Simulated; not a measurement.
# Ru7As16, a composed functional: a self-consistent calculation at fixed positions

Program: an electronic-structure code (development build), plane waves with its own PAW datasets. The cell is a crystal's, with a point defect. It was generated, and needn't be a real material.

## Input

Lengths are in Å, energies in eV and positions fractional. Keys for the starting density, mixing and convergence are left out.

```yaml
crystal:
  lattice:
    - [5.497568, -0.001405, -6.007399]
    - [-0.005065, 6.244366, 3.000532]
    - [5.500231, -0.008656, 6.009833]
  atoms:
    - { symbol: Ru, position: [0.020841, 0.994449, 0.990338] }
    - { symbol: Ru, position: [0.506388, 0.024123, 0.483831] }
    - { symbol: Ru, position: [0.250166, 0.012184, 0.755527] }
    - { symbol: Ru, position: [0.238003, 0.478635, 0.254568] }
    - { symbol: Ru, position: [0.003354, 0.493166, 0.526998] }
    - { symbol: Ru, position: [0.737884, 0.486676, 0.760156] }
    - { symbol: Ru, position: [0.510524, 0.511198, 0.002645] }
    - { symbol: As, position: [0.436311, 0.383984, 0.73645] }
    - { symbol: As, position: [0.175856, 0.373312, 0.988074] }
    - { symbol: As, position: [0.930514, 0.349946, 0.248087] }
    - { symbol: As, position: [0.672469, 0.37707, 0.499525] }
    - { symbol: As, position: [0.329779, 0.625519, 0.518072] }
    - { symbol: As, position: [0.075164, 0.6412, 0.75561] }
    - { symbol: As, position: [0.822643, 0.629321, 0.998305] }
    - { symbol: As, position: [0.561046, 0.62298, 0.264207] }
    - { symbol: As, position: [0.228611, 0.142048, 0.439268] }
    - { symbol: As, position: [0.748749, 0.130765, 0.921786] }
    - { symbol: As, position: [0.488248, 0.148066, 0.140888] }
    - { symbol: As, position: [0.981382, 0.117359, 0.689796] }
    - { symbol: As, position: [0.009366, 0.878192, 0.325687] }
    - { symbol: As, position: [0.491557, 0.881526, 0.820511] }
    - { symbol: As, position: [0.232278, 0.857249, 0.085691] }
    - { symbol: As, position: [0.773089, 0.878422, 0.568964] }
kpoints:
  mp_grid: { grid: [3, 3, 3], shift: [0.0, 0.5, 0.5] }
magnetization:
  spin_polarized: false
scf:
  occupations: { method: fermi_dirac }
  lower_state_search: "off"
hamiltonian:
  pseudopotentials: { kind: paw }
  xc: { exchange: r2scan, correlation: pbesol }
basis:
  ecutwfc: 500
```

## Result

- Free energy: -119215.8124 eV per cell, -5183.2962 eV per atom (its zero depends on the PAW datasets)
- Energy extrapolated to zero smearing: -119215.7294 eV per cell
- Valence electrons: 352
- k-points at the start of the run: 14
- Spin: not polarised

Electrons near each atom are the smooth valence density's integral over a sphere (radii in Å: Ru 1.40, As 1.40). The spheres may overlap, only waves up to 11 Å⁻¹ are summed, and the values aren't ionic charges.

| Atom | Electrons |
|---|---|
| Ru 1 | 15.59 |
| Ru 2 | 15.12 |
| Ru 3 | 15.47 |
| Ru 4 | 15.47 |
| Ru 5 | 15.30 |
| Ru 6 | 15.51 |
| Ru 7 | 15.43 |
| As 8 | 14.45 |
| As 9 | 14.23 |
| As 10 | 14.02 |
| As 11 | 14.32 |
| As 12 | 14.23 |
| As 13 | 14.30 |
| As 14 | 14.31 |
| As 15 | 14.12 |
| As 16 | 14.37 |
| As 17 | 14.08 |
| As 18 | 14.09 |
| As 19 | 14.49 |
| As 20 | 14.03 |
| As 21 | 14.24 |
| As 22 | 14.48 |
| As 23 | 14.07 |

Long-wave Fourier components of the smooth valence density, as its integral over the cell times exp(-iG·r), in electrons:

| h k l | d, Å | Re | Im |
|---|---|---|---|
| 0 0 1 | 7.723 | 1.50 | 21.5 |
| 1 0 0 | 7.714 | 3.56 | -16.7 |
| 0 1 0 | 6.246 | -14.5 | -7.05 |
| 1 -1 0 | 5.812 | 7.15 | -16.4 |
| 0 1 1 | 5.806 | 0.63 | 14.6 |
| 1 0 1 | 5.499 | -15.3 | -0.58 |
| 1 0 -1 | 5.417 | 14.7 | -1.50 |
| 1 -1 -1 | 5.412 | 4.65 | -3.39 |
| 0 1 -1 | 4.259 | 2.24 | -9.25 |
| 1 1 0 | 4.253 | 9.93 | -9.34 |
| 1 -1 1 | 4.131 | 21.7 | -9.79 |
| 1 1 1 | 4.124 | 20.2 | -1.51 |
| 0 0 2 | 3.861 | 13.7 | 0.29 |
| 2 -1 0 | 3.858 | 12.2 | 2.03 |

This state isn't known to be the ground state.
